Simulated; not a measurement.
# PtSm, PBE +U: a self-consistent calculation at fixed positions

Program: an electronic-structure code (development build), plane waves with its own PAW datasets. The cell is a known structure type with other elements put in, then strained and with its atoms displaced. It was generated, and needn't be a real material.

## Input

Lengths are in Å, energies in eV and positions fractional. Keys for the starting density, mixing and convergence are left out.

```yaml
crystal:
  lattice:
    - [3.518924, -0.009427, 0.007462]
    - [-0.009427, 3.501639, 0.041859]
    - [0.007462, 0.041859, 3.52105]
  atoms:
    - { symbol: Pt, position: [0.99445, 0.998066, 0.990414] }
    - { symbol: Sm, position: [0.538665, 0.503436, 0.509446], spin: 5.0 }
kpoints:
  mp_grid: { grid: [5, 5, 5], shift: [0.5, 0.5, 0.0] }
magnetization:
  spin_polarized: true
scf:
  occupations: { method: fermi_dirac }
hamiltonian:
  pseudopotentials: { kind: paw }
  xc: pbe
  hubbard:
    projectors: all-electron-ortho-atomic
    sites: [{ species: Sm, l: f, u_eff: 7.03 }]
basis:
  ecutwfc: 420
```

## Result

- Free energy: -20768.2540 eV per cell, -10384.1270 eV per atom (its zero depends on the PAW datasets)
- Energy extrapolated to zero smearing: -20768.2389 eV per cell
- Valence electrons: 34
- k-points at the start of the run: 63
- Spin: collinear
- Total spin moment of the cell: about 5.9 μB

Electrons near each atom are the smooth valence density's integral over a sphere (radii in Å: Pt 1.40, Sm 1.40). The spheres may overlap, only waves up to 11 Å⁻¹ are summed, and the values aren't ionic charges. The spin moments are the program's own, from other spheres that don't overlap.

| Atom | Electrons | Spin moment, μB |
|---|---|---|
| Pt 1 | 17.02 | -0.12 |
| Sm 2 | 13.99 | 5.82 |

Eigenvalues of the Hubbard occupation matrices (spin up; spin down):

- Sm 2 4f: 0.00 0.97 0.97 0.98 0.98 0.99 0.99; 0.00 0.00 0.00 0.00 0.00 0.00 0.00

Long-wave Fourier components of the smooth valence density, as its integral over the cell times exp(-iG·r), in electrons:

| h k l | d, Å | Re | Im |
|---|---|---|---|
| 0 0 1 | 3.520 | 2.31 | 1.36 |
| 1 0 0 | 3.519 | 2.61 | 2.89 |
| 0 1 0 | 3.501 | 2.31 | 0.37 |
| 0 1 1 | 2.513 | 16.3 | 0.07 |
| 1 0 1 | 2.494 | 15.8 | -1.30 |
| 1 -1 0 | 2.489 | 15.9 | -1.38 |
| 1 0 -1 | 2.483 | 16.0 | -1.54 |
| 1 1 0 | 2.475 | 15.7 | -1.45 |
| 0 1 -1 | 2.453 | 15.8 | -0.15 |
| 1 -1 -1 | 2.046 | 1.17 | 0.64 |
| 1 1 1 | 2.044 | 1.34 | 2.45 |
| 1 -1 1 | 2.019 | 1.26 | 2.02 |
| 1 1 -1 | 2.006 | 1.17 | 1.00 |
| 0 0 2 | 1.760 | 8.93 | 0.13 |

This state isn't known to be the ground state. An open f shell has many self-consistent states, and a run often ends in a higher one.
